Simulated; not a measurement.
# Sb5Ir5Mn5, r2SCAN: a self-consistent calculation at fixed positions

Program: an electronic-structure code (development build), plane waves with its own PAW datasets. The cell is a slab in vacuum. It was generated, and needn't be a real material.

## Input

Lengths are in Å, energies in eV and positions fractional. Keys for the starting density, mixing and convergence are left out.

```yaml
crystal:
  lattice:
    - [6.246189, 0.0, 0.0]
    - [-0.064229, -4.389258, 0.0]
    - [0.0, 0.0, 22.120856]
  atoms:
    - { symbol: Sb, position: [0.244826, 0.255052, 0.045727] }
    - { symbol: Sb, position: [0.739279, 0.768268, 0.144743] }
    - { symbol: Sb, position: [0.325605, 0.299226, 0.262685] }
    - { symbol: Sb, position: [0.763259, 0.809677, 0.328302] }
    - { symbol: Sb, position: [0.338727, 0.292507, 0.454309] }
    - { symbol: Ir, position: [0.475832, 0.698242, 0.040851] }
    - { symbol: Ir, position: [0.063319, 0.351471, 0.146326] }
    - { symbol: Ir, position: [0.572295, 0.802686, 0.247649] }
    - { symbol: Ir, position: [0.020847, 0.27181, 0.352252] }
    - { symbol: Ir, position: [0.54908, 0.808678, 0.446111] }
    - { symbol: Mn, position: [0.699361, 0.238736, 0.050964] }
    - { symbol: Mn, position: [0.218816, 0.785728, 0.154592] }
    - { symbol: Mn, position: [0.810702, 0.25658, 0.236739] }
    - { symbol: Mn, position: [0.289615, 0.778087, 0.340988] }
    - { symbol: Mn, position: [0.751593, 0.322427, 0.45452] }
kpoints:
  mp_grid: { grid: [3, 4, 1], shift: [0.5, 0.5, 0.0] }
magnetization:
  spin_polarized: false
scf:
  occupations: { method: fermi_dirac, width: 0.0245 }
  lower_state_search: "off"
hamiltonian:
  pseudopotentials: { kind: paw }
  xc: r2scan
basis:
  ecutwfc: 500
```

## Result

- Free energy: -111740.4802 eV per cell, -7449.3653 eV per atom (its zero depends on the PAW datasets)
- Energy extrapolated to zero smearing: -111740.4558 eV per cell
- Valence electrons: 235
- k-points at the start of the run: 6
- Spin: not polarised

Electrons near each atom are the smooth valence density's integral over a sphere (radii in Å: Sb 1.40, Ir 1.40, Mn 1.40). The spheres may overlap, only waves up to 11 Å⁻¹ are summed, and the values aren't ionic charges.

| Atom | Electrons |
|---|---|
| Sb 1 | 13.28 |
| Sb 2 | 13.15 |
| Sb 3 | 13.13 |
| Sb 4 | 13.59 |
| Sb 5 | 13.18 |
| Ir 6 | 15.96 |
| Ir 7 | 16.22 |
| Ir 8 | 16.62 |
| Ir 9 | 15.86 |
| Ir 10 | 16.00 |
| Mn 11 | 14.12 |
| Mn 12 | 14.62 |
| Mn 13 | 14.36 |
| Mn 14 | 14.22 |
| Mn 15 | 14.22 |

Long-wave Fourier components of the smooth valence density, as the integral over the cell of the density times exp(-iG·r), in electrons:

| h k l | d, Å | Re | Im |
|---|---|---|---|
| 0 0 1 | 22.121 | 3.12 | -150 |
| 0 0 2 | 11.060 | -1.59 | -1.54 |
| 0 0 3 | 7.374 | 2.34 | -44.8 |
| 1 0 0 | 6.245 | -25.8 | 4.02 |
| 1 0 1 | 6.011 | 7.32 | -4.51 |
| 1 0 -1 | 6.011 | 1.34 | -11.3 |
| 0 0 4 | 5.530 | 9.88 | -4.64 |
| 1 0 2 | 5.438 | -28.0 | -8.99 |
| 1 0 -2 | 5.438 | -22.4 | 4.83 |
| 1 0 3 | 4.766 | -11.3 | -1.67 |
| 1 0 -3 | 4.766 | 0.30 | -13.9 |
| 0 0 5 | 4.424 | -6.53 | -37.5 |
| 0 1 0 | 4.389 | -6.28 | -9.08 |
| 0 1 1 | 4.305 | -1.34 | 2.78 |

This state isn't known to be the ground state. Spin polarisation was switched off, and a magnetic state may lie much lower.
